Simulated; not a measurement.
# S2Na2H2, PBE: a self-consistent calculation at fixed positions

Program: an electronic-structure code (development build), plane waves with its own PAW datasets. The cell is a known structure type with other elements put in, at an estimated volume. It was generated, and needn't be a real material.

## Input

Lengths are in Å, energies in eV and positions fractional. Keys for the starting density, mixing and convergence are left out.

```yaml
crystal:
  lattice:
    - [3.850622, 0.0, 0.0]
    - [0.0, 3.843894, 0.0]
    - [1.542436, 0.0, 6.400723]
  atoms:
    - { symbol: S, position: [0.937, 0.25, 0.227] }
    - { symbol: S, position: [0.063, 0.75, 0.773] }
    - { symbol: Na, position: [0.491, 0.25, 0.829] }
    - { symbol: Na, position: [0.509, 0.75, 0.171] }
    - { symbol: H, position: [0.668, 0.25, 0.386] }
    - { symbol: H, position: [0.332, 0.75, 0.614] }
kpoints:
  mp_grid: { grid: [5, 5, 3], shift: [0.5, 0.5, 0.5] }
magnetization:
  spin_polarized: false
scf:
  occupations: { method: fermi_dirac }
  lower_state_search: "off"
hamiltonian:
  pseudopotentials: { kind: paw }
  xc: pbe
basis:
  ecutwfc: 420
```

## Result

- Free energy: -4811.5386 eV per cell, -801.9231 eV per atom (its zero depends on the PAW datasets)
- Energy extrapolated to zero smearing: -4811.5386 eV per cell
- Valence electrons: 32
- k-points at the start of the run: 24
- Spin: not polarised

Electrons near each atom are the smooth valence density's integral over a sphere (radii in Å: S 1.32, Na 1.40, H 0.66). The spheres may overlap, only waves up to 11 Å⁻¹ are summed, and the values aren't ionic charges.

| Atom | Electrons |
|---|---|
| S 1 | 5.61 |
| S 2 | 5.61 |
| Na 3 | 8.37 |
| Na 4 | 8.37 |
| H 5 | 0.82 |
| H 6 | 0.82 |

Long-wave Fourier components of the smooth valence density, as its integral over the cell times exp(-iG·r), in electrons:

| h k l | d, Å | Re | Im |
|---|---|---|---|
| 0 0 1 | 6.401 | 7.94 | 0.00 |
| 1 0 0 | 3.744 | -8.10 | 0.00 |
| 1 0 1 | 3.622 | -1.10 | 0.00 |
| 0 1 1 | 3.295 | 5.15 | 0.00 |
| 0 1 -1 | 3.295 | -5.15 | 0.00 |
| 0 0 2 | 3.200 | -13.3 | 0.00 |
| 1 0 -1 | 2.945 | -8.66 | 0.00 |
| 1 0 2 | 2.775 | 3.23 | 0.00 |
| 1 1 0 | 2.682 | 2.00 | 0.00 |
| 1 -1 0 | 2.682 | -2.00 | 0.00 |
| 1 1 1 | 2.636 | -15.0 | 0.00 |
| 1 -1 1 | 2.636 | 15.0 | 0.00 |
| 0 1 2 | 2.459 | 10.3 | 0.00 |
| 0 1 -2 | 2.459 | -10.3 | 0.00 |

This state isn't known to be the ground state.
